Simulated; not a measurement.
# Eu2Ti2O6, a composed functional: a self-consistent calculation at fixed positions

Program: an electronic-structure code (development build), plane waves with its own PAW datasets. The cell is a slab in vacuum. It was generated, and needn't be a real material.

## Input

Lengths are in Å, energies in eV and positions fractional. Keys for the starting density, mixing and convergence are left out.

```yaml
crystal:
  lattice:
    - [5.750812, 0.0, 0.0]
    - [0.077818, -6.322877, 0.0]
    - [0.0, 0.0, 19.72468819]
  atoms:
    - { symbol: Eu, position: [0.029378, 0.769425, 0.54386813] }
    - { symbol: Eu, position: [0.517131, 0.830626, 0.44902247] }
    - { symbol: Ti, position: [0.020286, 0.337869, 0.44509385] }
    - { symbol: Ti, position: [0.558204, 0.246297, 0.54208339] }
    - { symbol: O, position: [0.869687, 0.671445, 0.43093203] }
    - { symbol: O, position: [0.313531, 0.485785, 0.50284122] }
    - { symbol: O, position: [0.826254, 0.383972, 0.55373601] }
    - { symbol: O, position: [0.646505, 0.940209, 0.56906797] }
    - { symbol: O, position: [0.198612, 0.04177, 0.50152001] }
    - { symbol: O, position: [0.668196, 0.172601, 0.44300216] }
kpoints:
  mp_grid: { grid: [3, 3, 1], shift: [0.5, 0.0, 0.0] }
magnetization:
  spin_polarized: false
scf:
  occupations: { method: fermi_dirac }
hamiltonian:
  pseudopotentials: { kind: paw }
  xc: { exchange: r2scan, correlation: pbe }
efield:
  axis: 3
  dipole_correction: true
basis:
  ecutwfc: 500
```

## Result

- Free energy: -25971.8049 eV per cell, -2597.1805 eV per atom (its zero depends on the PAW datasets)
- Energy extrapolated to zero smearing: -25971.6372 eV per cell
- Valence electrons: 94
- k-points at the start of the run: 5
- Spin: not polarised

Electrons near each atom are the smooth valence density's integral over a sphere (radii in Å: Eu 1.40, Ti 1.40, O 0.95). The spheres may overlap, only waves up to 11 Å⁻¹ are summed, and the values aren't ionic charges.

| Atom | Electrons |
|---|---|
| Eu 1 | 14.69 |
| Eu 2 | 14.66 |
| Ti 3 | 10.33 |
| Ti 4 | 11.17 |
| O 5 | 5.61 |
| O 6 | 5.62 |
| O 7 | 5.66 |
| O 8 | 5.60 |
| O 9 | 5.67 |
| O 10 | 5.61 |

Long-wave Fourier components of the smooth valence density, as its integral over the cell times exp(-iG·r), in electrons:

| h k l | d, Å | Re | Im |
|---|---|---|---|
| 0 0 1 | 19.725 | -88.5 | -1.59 |
| 0 0 2 | 9.862 | 73.2 | 2.54 |
| 0 0 3 | 6.575 | -51.6 | -2.49 |
| 0 1 0 | 6.323 | 4.57 | 4.01 |
| 0 1 1 | 6.021 | -3.68 | -2.32 |
| 0 1 -1 | 6.021 | -4.71 | -4.70 |
| 1 0 0 | 5.750 | 0.42 | 9.69 |
| 1 0 1 | 5.521 | -0.47 | -7.19 |
| 1 0 -1 | 5.521 | -0.12 | -8.97 |
| 0 1 2 | 5.323 | 2.23 | 0.21 |
| 0 1 -2 | 5.323 | 4.14 | 4.08 |
| 1 0 2 | 4.968 | 0.28 | 1.74 |
| 1 0 -2 | 4.968 | -0.31 | 5.59 |
| 0 0 4 | 4.931 | 27.7 | 1.41 |

This state isn't known to be the ground state.
